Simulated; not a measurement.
# F12Cl2Au2, a composed functional: a self-consistent calculation at fixed positions

Program: an electronic-structure code (development build), plane waves with its own PAW datasets. The cell is a known structure type with other elements put in, at an estimated volume. It was generated, and needn't be a real material.

## Input

Lengths are in Å, energies in eV and positions fractional. Keys for the starting density, mixing and convergence are left out.

```yaml
crystal:
  lattice:
    - [5.222328, 0.0, 0.0]
    - [0.0, 5.622095, 0.0]
    - [-1.665431, 0.0, 8.267054]
  atoms:
    - { symbol: F, position: [0.353, 0.061, 0.293] }
    - { symbol: F, position: [0.647, 0.561, 0.707] }
    - { symbol: F, position: [0.807, 0.902, 0.424] }
    - { symbol: F, position: [0.193, 0.402, 0.576] }
    - { symbol: F, position: [0.724, 0.46, 0.377] }
    - { symbol: F, position: [0.276, 0.96, 0.623] }
    - { symbol: F, position: [0.291, 0.014, 0.954] }
    - { symbol: F, position: [0.709, 0.514, 0.046] }
    - { symbol: F, position: [0.182, 0.428, 0.922] }
    - { symbol: F, position: [0.818, 0.928, 0.078] }
    - { symbol: Cl, position: [0.453, 0.248, 0.6721] }
    - { symbol: Cl, position: [0.547, 0.748, 0.3279] }
    - { symbol: Au, position: [0.2596, 0.25, 0.0917] }
    - { symbol: Au, position: [0.7404, 0.75, 0.9083] }
    - { symbol: F, position: [0.228, 0.547, 0.228] }
    - { symbol: F, position: [0.772, 0.047, 0.772] }
kpoints:
  mp_grid: { grid: [4, 3, 2], shift: [0.5, 0.0, 0.5] }
magnetization:
  spin_polarized: false
scf:
  occupations: { method: fermi_dirac }
  lower_state_search: "off"
hamiltonian:
  pseudopotentials: { kind: paw }
  xc: { exchange: r2scan, correlation: pbe }
basis:
  ecutwfc: 500
```

## Result

- Free energy: -38184.9270 eV per cell, -2386.5579 eV per atom (its zero depends on the PAW datasets)
- Energy extrapolated to zero smearing: -38184.9270 eV per cell
- Valence electrons: 136
- k-points at the start of the run: 8
- Spin: not polarised

Electrons near each atom are the smooth valence density's integral over a sphere (radii in Å: F 0.96, Cl 1.28, Au 1.40). The spheres may overlap, only waves up to 11 Å⁻¹ are summed, and the values aren't ionic charges.

| Atom | Electrons |
|---|---|
| F 1 | 6.71 |
| F 2 | 6.71 |
| F 3 | 6.68 |
| F 4 | 6.68 |
| F 5 | 6.58 |
| F 6 | 6.58 |
| F 7 | 6.81 |
| F 8 | 6.81 |
| F 9 | 6.88 |
| F 10 | 6.88 |
| Cl 11 | 6.35 |
| Cl 12 | 6.35 |
| Au 13 | 18.76 |
| Au 14 | 18.76 |
| F 15 | 6.69 |
| F 16 | 6.69 |

Long-wave Fourier components of the smooth valence density, as its integral over the cell times exp(-iG·r), in electrons:

| h k l | d, Å | Re | Im |
|---|---|---|---|
| 0 0 1 | 8.267 | 25.1 | 0.00 |
| 1 0 0 | 5.120 | -13.2 | 0.00 |
| 1 0 -1 | 4.797 | 17.3 | 0.00 |
| 0 1 1 | 4.649 | -4.62 | 2.92 |
| 0 1 -1 | 4.649 | 4.62 | -2.92 |
| 0 0 2 | 4.133 | 8.86 | 0.00 |
| 1 0 1 | 4.012 | -8.27 | 0.00 |
| 1 1 0 | 3.785 | -38.7 | -1.62 |
| 1 -1 0 | 3.785 | 38.7 | -1.62 |
| 1 1 -1 | 3.649 | -20.9 | -0.41 |
| 1 -1 -1 | 3.649 | 20.9 | -0.41 |
| 1 0 -2 | 3.580 | 39.6 | 0.00 |
| 0 1 2 | 3.330 | -23.4 | 2.51 |
| 0 1 -2 | 3.330 | 23.4 | -2.51 |

This state isn't known to be the ground state.
